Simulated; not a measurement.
# B2Co4, a composed functional: a self-consistent calculation at fixed positions

Program: an electronic-structure code (development build), plane waves with its own PAW datasets. The cell is a known structure type with other elements put in, at an estimated volume. It was generated, and needn't be a real material.

## Input

Lengths are in Å, energies in eV and positions fractional. Keys for the starting density, mixing and convergence are left out.

```yaml
crystal:
  lattice:
    - [0.0, 2.976714, 2.976714]
    - [2.976714, 0.0, 2.976714]
    - [2.976714, 2.976714, 0.0]
  atoms:
    - { symbol: B, position: [0.0, 0.0, 0.0] }
    - { symbol: B, position: [0.25, 0.25, 0.25] }
    - { symbol: Co, position: [0.625, 0.625, 0.625] }
    - { symbol: Co, position: [0.125, 0.625, 0.625] }
    - { symbol: Co, position: [0.625, 0.625, 0.125] }
    - { symbol: Co, position: [0.625, 0.125, 0.625] }
kpoints:
  mp_grid: { grid: [3, 3, 3], shift: [0, 0, 0] }
magnetization:
  spin_polarized: false
scf:
  occupations: { method: fermi_dirac }
hamiltonian:
  pseudopotentials: { kind: paw }
  xc:
    exchange: pbe
    correlation: pbe
    exx: { coeff: 0.467, omega: 0.335 }
basis:
  ecutwfc: 420
```

## Result

The hybrid ran on the mesh above. Its free energy and density were then corrected to a 5×5×5 mesh, by adding the change that a PBE run showed between the two meshes.

- Free energy: -20788.5148 eV per cell, -3464.7525 eV per atom (its zero depends on the PAW datasets)
- Valence electrons: 74
- k-points at the start of the run: 4
- Spin: not polarised

Electrons near each atom are the smooth valence density's integral over a sphere (radii in Å: B 1.15, Co 1.39). The spheres may overlap, only waves up to 11 Å⁻¹ are summed, and the values aren't ionic charges.

| Atom | Electrons |
|---|---|
| B 1 | 2.40 |
| B 2 | 2.40 |
| Co 3 | 18.46 |
| Co 4 | 18.46 |
| Co 5 | 18.46 |
| Co 6 | 18.46 |

Long-wave Fourier components of the smooth valence density, as the integral over the cell of the density times exp(-iG·r), in electrons:

| h k l | d, Å | Re | Im |
|---|---|---|---|
| 0 1 0 | 3.437 | -17.5 | 17.5 |
| 1 0 0 | 3.437 | -17.5 | 17.5 |
| 1 1 1 | 3.437 | -17.5 | -17.5 |
| 0 0 1 | 3.437 | -17.5 | 17.5 |
| 1 2 1 | 2.105 | 0.94 | 0.00 |
| 2 1 1 | 2.105 | 0.94 | 0.00 |
| 0 1 -1 | 2.105 | 0.94 | 0.00 |
| 1 0 -1 | 2.105 | 0.94 | 0.00 |
| 1 1 2 | 2.105 | 0.94 | 0.00 |
| 1 -1 0 | 2.105 | 0.94 | 0.00 |
| 0 2 1 | 1.795 | 12.5 | 12.5 |
| 1 2 0 | 1.795 | 12.5 | 12.5 |
| 1 2 2 | 1.795 | 12.5 | -12.5 |
| 2 0 1 | 1.795 | 12.5 | 12.5 |

This state isn't known to be the ground state. Spin polarisation was switched off, and a magnetic state may lie much lower.
